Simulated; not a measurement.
# Lu2Ge2I, PBE with spin-orbit coupling: a self-consistent calculation at fixed positions

Program: an electronic-structure code (development build), plane waves with its own PAW datasets. The cell is a known structure type with other elements put in, then strained and with its atoms displaced. It was generated, and needn't be a real material.

## Input

Lengths are in Å, energies in eV and positions fractional. Keys for the starting density, mixing and convergence are left out.

```yaml
crystal:
  lattice:
    - [-0.066881, -0.031658, 4.36953]
    - [4.532056, -3.099601, 2.136824]
    - [4.641488, 3.162849, -2.277507]
  atoms:
    - { symbol: Lu, position: [0.504957, 0.7132, 0.712136] }
    - { symbol: Lu, position: [0.487352, 0.299928, 0.290417] }
    - { symbol: Ge, position: [0.789446, 0.706531, 0.290869] }
    - { symbol: Ge, position: [0.198826, 0.286258, 0.709826] }
    - { symbol: I, position: [0.996457, 0.999878, 0.994641] }
kpoints:
  mp_grid: { grid: [5, 4, 4], shift: [0.0, 0.0, 0.0] }
magnetization:
  noncollinear: true
  spin_orbit: true
scf:
  occupations: { method: fermi_dirac }
hamiltonian:
  pseudopotentials: { kind: paw_fr }
  xc: pbe
basis:
  ecutwfc: 420
```

## Result

- Free energy: -45605.7184 eV per cell, -9121.1437 eV per atom (its zero depends on the PAW datasets)
- Energy extrapolated to zero smearing: -45605.6759 eV per cell
- Valence electrons: 95
- k-points at the start of the run: 42
- Spin: spinor wavefunctions, with every site's spin moment under 0.01 μB

Electrons near each atom are the smooth valence density's integral over a sphere (radii in Å: Lu 1.40, Ge 1.40, I 1.40). The spheres may overlap, only waves up to 11 Å⁻¹ are summed, and the values aren't ionic charges.

| Atom | Electrons |
|---|---|
| Lu 1 | 22.73 |
| Lu 2 | 22.74 |
| Ge 3 | 12.96 |
| Ge 4 | 12.98 |
| I 5 | 15.11 |

Long-wave Fourier components of the smooth valence density, as its integral over the cell times exp(-iG·r), in electrons:

| h k l | d, Å | Re | Im |
|---|---|---|---|
| 0 0 1 | 5.186 | -2.74 | 0.56 |
| 0 1 0 | 5.121 | -3.74 | 0.35 |
| 0 1 1 | 4.585 | 0.75 | 2.71 |
| 1 0 -1 | 3.991 | 1.69 | -0.63 |
| 1 1 0 | 3.897 | -1.50 | -1.18 |
| 1 1 -1 | 3.600 | -21.4 | 0.52 |
| 1 0 0 | 3.553 | -19.9 | -0.42 |
| 0 1 -1 | 3.115 | 27.9 | -1.94 |
| 1 0 -2 | 2.878 | 42.4 | 0.89 |
| 1 -1 -1 | 2.832 | 42.4 | 2.01 |
| 1 2 0 | 2.787 | 42.2 | -1.14 |
| 1 1 1 | 2.785 | 43.9 | 0.09 |
| 0 1 2 | 2.759 | 27.1 | -0.74 |
| 0 2 1 | 2.730 | 27.7 | -1.94 |

This state isn't known to be the ground state.
